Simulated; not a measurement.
# Si4Hf4Pt4, a composed functional: a self-consistent calculation at fixed positions

Program: an electronic-structure code (development build), plane waves with its own PAW datasets. The cell is strained, with displaced atoms. It was generated, and needn't be a real material.

## Input

Lengths are in Å, energies in eV and positions fractional. Keys for the starting density, mixing and convergence are left out.

```yaml
crystal:
  lattice:
    - [6.548316, 0.152016, -0.22187]
    - [0.090132, 4.02535, 0.080207]
    - [-0.254292, 0.155043, 7.477347]
  atoms:
    - { symbol: Si, position: [0.773273, 0.234791, 0.622764] }
    - { symbol: Si, position: [0.735502, 0.778415, 0.094821] }
    - { symbol: Si, position: [0.243232, 0.211057, 0.877262] }
    - { symbol: Si, position: [0.221007, 0.74926, 0.393452] }
    - { symbol: Hf, position: [0.022881, 0.223788, 0.194385] }
    - { symbol: Hf, position: [0.487846, 0.77945, 0.681249] }
    - { symbol: Hf, position: [0.52717, 0.277202, 0.319974] }
    - { symbol: Hf, position: [0.985812, 0.75405, 0.807791] }
    - { symbol: Pt, position: [0.142611, 0.227282, 0.548474] }
    - { symbol: Pt, position: [0.35261, 0.762052, 0.069332] }
    - { symbol: Pt, position: [0.640953, 0.205469, 0.913119] }
    - { symbol: Pt, position: [0.874334, 0.760637, 0.426216] }
kpoints:
  mp_grid: { grid: [3, 5, 3], shift: [0.5, 0.5, 0.5] }
magnetization:
  spin_polarized: false
scf:
  occupations: { method: fermi_dirac, width: 0.0572 }
  lower_state_search: "off"
hamiltonian:
  pseudopotentials: { kind: paw }
  xc: { exchange: r2scan, correlation: pbe }
basis:
  ecutwfc: 500
```

## Result

- Free energy: -115630.1230 eV per cell, -9635.8436 eV per atom (its zero depends on the PAW datasets)
- Energy extrapolated to zero smearing: -115630.1183 eV per cell
- Valence electrons: 192
- k-points at the start of the run: 23
- Spin: not polarised

Electrons near each atom are the smooth valence density's integral over a sphere (radii in Å: Si 1.40, Hf 1.40, Pt 1.40). The spheres may overlap, only waves up to 11 Å⁻¹ are summed, and the values aren't ionic charges.

| Atom | Electrons |
|---|---|
| Si 1 | 3.96 |
| Si 2 | 4.01 |
| Si 3 | 3.91 |
| Si 4 | 4.19 |
| Hf 5 | 24.02 |
| Hf 6 | 23.98 |
| Hf 7 | 23.87 |
| Hf 8 | 24.06 |
| Pt 9 | 17.45 |
| Pt 10 | 17.26 |
| Pt 11 | 17.42 |
| Pt 12 | 17.37 |

Long-wave Fourier components of the smooth valence density, as the integral over the cell of the density times exp(-iG·r), in electrons:

| h k l | d, Å | Re | Im |
|---|---|---|---|
| 0 0 1 | 7.459 | -4.81 | -0.16 |
| 1 0 0 | 6.532 | 2.47 | -0.60 |
| 1 0 -1 | 5.092 | 1.53 | 2.98 |
| 1 0 1 | 4.754 | -3.80 | -3.22 |
| 0 1 0 | 4.019 | 12.8 | 0.92 |
| 0 0 2 | 3.730 | -21.3 | 5.22 |
| 0 1 1 | 3.604 | -42.2 | 7.83 |
| 1 1 0 | 3.498 | 3.29 | 1.17 |
| 0 1 -1 | 3.477 | 47.5 | -3.19 |
| 1 -1 0 | 3.353 | 1.21 | -1.23 |
| 1 0 -2 | 3.340 | 27.0 | -6.52 |
| 2 0 0 | 3.266 | 57.4 | -5.70 |
| 1 1 1 | 3.168 | 18.3 | -6.27 |
| 1 1 -1 | 3.167 | 25.1 | 9.61 |

This state isn't known to be the ground state.
